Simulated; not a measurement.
# RuNiN2Fe4, PBE with spin-orbit coupling: a self-consistent calculation at fixed positions

Program: an electronic-structure code (development build), plane waves with its own PAW datasets. The cell is a crystal's, with a point defect. It was generated, and needn't be a real material.

## Input

Lengths are in Å, energies in eV and positions fractional. Keys for the starting density, mixing and convergence are left out.

```yaml
crystal:
  lattice:
    - [-2.64891, 0.022176, 2.609969]
    - [2.653893, -0.047053, 2.614952]
    - [-0.069228, 5.266655, -0.024877]
  atoms:
    - { symbol: Ru, position: [0.000491, 0.0148, 0.489605] }
    - { symbol: Ni, position: [0.498704, 0.482521, 0.015476] }
    - { symbol: "N", position: [0.987466, 0.000508, 0.018791] }
    - { symbol: "N", position: [0.497139, 0.50769, 0.481126] }
    - { symbol: Fe, position: [0.000104, 0.463966, 0.259053] }
    - { symbol: Fe, position: [0.508205, 0.026368, 0.741504] }
    - { symbol: Fe, position: [0.011451, 0.48826, 0.729156] }
    - { symbol: Fe, position: [0.516621, 0.985753, 0.26092] }
kpoints:
  mp_grid: { grid: [5, 5, 4], shift: [0.5, 0.0, 0.0] }
magnetization:
  noncollinear: true
  spin_orbit: true
scf:
  occupations: { method: gaussian, width: 0.2027 }
hamiltonian:
  pseudopotentials: { kind: paw_fr }
  xc: pbe
basis:
  ecutwfc: 420
```

## Result

- Free energy: -30400.1293 eV per cell, -3800.0162 eV per atom (its zero depends on the PAW datasets)
- Energy extrapolated to zero smearing: -30399.9885 eV per cell
- Valence electrons: 108
- k-points at the start of the run: 51
- Spin: spinor wavefunctions, with every site's spin moment under 0.01 μB

Electrons near each atom are the smooth valence density's integral over a sphere (radii in Å: Ru 1.40, Ni 1.38, N 1.02, Fe 1.40). The spheres may overlap, only waves up to 11 Å⁻¹ are summed, and the values aren't ionic charges.

| Atom | Electrons |
|---|---|
| Ru 1 | 16.51 |
| Ni 2 | 18.44 |
| N 3 | 4.62 |
| N 4 | 4.72 |
| Fe 5 | 16.93 |
| Fe 6 | 16.47 |
| Fe 7 | 16.54 |
| Fe 8 | 16.86 |

Long-wave Fourier components of the smooth valence density, as its integral over the cell times exp(-iG·r), in electrons:

| h k l | d, Å | Re | Im |
|---|---|---|---|
| 0 0 1 | 5.265 | -1.55 | -3.54 |
| 0 1 0 | 3.724 | -3.29 | -7.32 |
| 1 0 0 | 3.718 | -3.44 | 1.14 |
| 0 1 -1 | 3.077 | -17.1 | -0.84 |
| 1 0 1 | 3.054 | -16.2 | 0.74 |
| 1 0 -1 | 3.021 | -19.0 | -0.32 |
| 0 1 1 | 3.005 | -14.8 | -0.05 |
| 1 -1 0 | 2.651 | -14.7 | 4.74 |
| 0 0 2 | 2.633 | -15.1 | -2.57 |
| 1 1 0 | 2.612 | -14.7 | 0.85 |
| 1 -1 1 | 2.393 | 11.2 | -4.72 |
| 1 1 -1 | 2.349 | 11.4 | 4.53 |
| 1 -1 -1 | 2.343 | 3.65 | 0.14 |
| 1 1 1 | 2.331 | 3.39 | 0.27 |

A later search on this cell and these settings reached a state 62 meV per atom lower, so the state above isn't the ground state.
